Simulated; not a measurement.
# Rh3BCe, a composed functional: a self-consistent calculation at fixed positions

Program: an electronic-structure code (development build), plane waves with its own PAW datasets. The cell is a known structure type with other elements put in, at an estimated volume. It was generated, and needn't be a real material.

## Input

Lengths are in Å, energies in eV and positions fractional. Keys for the starting density, mixing and convergence are left out.

```yaml
crystal:
  lattice:
    - [3.860316, 0.0, 0.0]
    - [0.0, 3.860316, 0.0]
    - [0.0, 0.0, 4.890378]
  atoms:
    - { symbol: Rh, position: [0.0, 0.5, 0.5] }
    - { symbol: Rh, position: [0.5, 0.0, 0.5] }
    - { symbol: B, position: [0.5, 0.5, 0.665] }
    - { symbol: Ce, position: [0.0, 0.0, 0.0] }
    - { symbol: Rh, position: [0.5, 0.5, 0.1076] }
kpoints:
  mp_grid: { grid: [5, 5, 4], shift: [0.0, 0.0, 0.0] }
magnetization:
  spin_polarized: false
scf:
  occupations: { method: fermi_dirac }
  lower_state_search: standard
hamiltonian:
  pseudopotentials: { kind: paw }
  xc: { exchange: r2scan, correlation: pbe }
basis:
  ecutwfc: 500
```

## Result

- Free energy: -25993.0194 eV per cell, -5198.6039 eV per atom (its zero depends on the PAW datasets)
- Energy extrapolated to zero smearing: -25992.9534 eV per cell
- Valence electrons: 66
- k-points at the start of the run: 18
- Spin: not polarised

Electrons near each atom are the smooth valence density's integral over a sphere (radii in Å: Rh 1.40, B 1.15, Ce 1.40). The spheres may overlap, only waves up to 11 Å⁻¹ are summed, and the values aren't ionic charges.

| Atom | Electrons |
|---|---|
| Rh 1 | 16.65 |
| Rh 2 | 16.65 |
| B 3 | 3.27 |
| Ce 4 | 9.49 |
| Rh 5 | 16.63 |

Long-wave Fourier components of the smooth valence density, as its integral over the cell times exp(-iG·r), in electrons:

| h k l | d, Å | Re | Im |
|---|---|---|---|
| 0 0 1 | 4.890 | -10.3 | -6.91 |
| 0 1 0 | 3.860 | -8.15 | 0.00 |
| 1 0 0 | 3.860 | -8.15 | 0.00 |
| 0 1 1 | 3.030 | -3.22 | 5.52 |
| 0 1 -1 | 3.030 | -3.22 | -5.52 |
| 1 0 1 | 3.030 | -3.22 | 5.52 |
| 1 0 -1 | 3.030 | -3.22 | -5.52 |
| 1 1 0 | 2.730 | -4.93 | 0.00 |
| 1 -1 0 | 2.730 | -4.93 | 0.00 |
| 0 0 2 | 2.445 | 21.9 | -9.46 |
| 1 1 1 | 2.384 | 25.9 | -4.59 |
| 1 1 -1 | 2.384 | 25.9 | 4.59 |
| 1 -1 1 | 2.384 | 25.9 | -4.59 |
| 1 -1 -1 | 2.384 | 25.9 | 4.59 |

This state isn't known to be the ground state.
